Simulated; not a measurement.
# MnBaO3, r2SCANh: a self-consistent calculation at fixed positions

Program: an electronic-structure code (development build), plane waves with its own PAW datasets. The cell is a known structure type with other elements put in, at an estimated volume. It was generated, and needn't be a real material.

## Input

Lengths are in Å, energies in eV and positions fractional. Keys for the starting density, mixing and convergence are left out.

```yaml
crystal:
  lattice:
    - [3.927861, 0.0, 0.0]
    - [0.0, 3.927861, 0.0]
    - [0.0, 0.0, 3.927861]
  atoms:
    - { symbol: Mn, position: [0.0, 0.0, 0.0], spin: 4.5 }
    - { symbol: Ba, position: [0.5, 0.5, 0.5] }
    - { symbol: O, position: [0.5, 0.0, 0.0] }
    - { symbol: O, position: [0.0, 0.5, 0.0] }
    - { symbol: O, position: [0.0, 0.0, 0.5] }
kpoints:
  mp_grid: { grid: [3, 3, 3], shift: [0, 0, 0] }
magnetization:
  spin_polarized: true
scf:
  occupations: { method: fermi_dirac }
hamiltonian:
  pseudopotentials: { kind: paw }
  xc: r2scanh
basis:
  ecutwfc: 500
```

## Result

The hybrid ran on the mesh above. Its free energy and density were then corrected to a 5×5×5 mesh, by adding the change that an r2SCAN run showed between the two meshes.

- Free energy: -11577.2429 eV per cell, -2315.4486 eV per atom (its zero depends on the PAW datasets)
- Valence electrons: 43
- k-points at the start of the run: 4
- Spin: collinear
- Total spin moment of the cell: about 3.5 μB

Electrons near each atom are the smooth valence density's integral over a sphere (radii in Å: Mn 1.40, Ba 1.40, O 0.95). The spheres may overlap, only waves up to 11 Å⁻¹ are summed, and the values aren't ionic charges. The spin moments are the program's own, from other spheres that don't overlap.

| Atom | Electrons | Spin moment, μB |
|---|---|---|
| Mn 1 | 15.13 | 2.85 |
| Ba 2 | 7.46 | 0.01 |
| O 3 | 5.71 | 0.12 |
| O 4 | 5.71 | 0.12 |
| O 5 | 5.71 | 0.12 |

Long-wave Fourier components of the smooth valence density, as its integral over the cell times exp(-iG·r), in electrons:

| h k l | d, Å | Re | Im |
|---|---|---|---|
| 0 0 1 | 3.928 | 11.5 | 0.00 |
| 0 1 0 | 3.928 | 11.5 | 0.00 |
| 1 0 0 | 3.928 | 11.5 | 0.00 |
| 0 1 1 | 2.777 | 8.29 | 0.00 |
| 0 1 -1 | 2.777 | 8.29 | 0.00 |
| 1 0 1 | 2.777 | 8.29 | 0.00 |
| 1 0 -1 | 2.777 | 8.29 | 0.00 |
| 1 1 0 | 2.777 | 8.29 | 0.00 |
| 1 -1 0 | 2.777 | 8.29 | 0.00 |
| 1 1 1 | 2.268 | -4.00 | 0.00 |
| 1 1 -1 | 2.268 | -4.00 | 0.00 |
| 1 -1 1 | 2.268 | -4.00 | 0.00 |
| 1 -1 -1 | 2.268 | -4.00 | 0.00 |
| 0 0 2 | 1.964 | 17.0 | 0.00 |

This state isn't known to be the ground state.
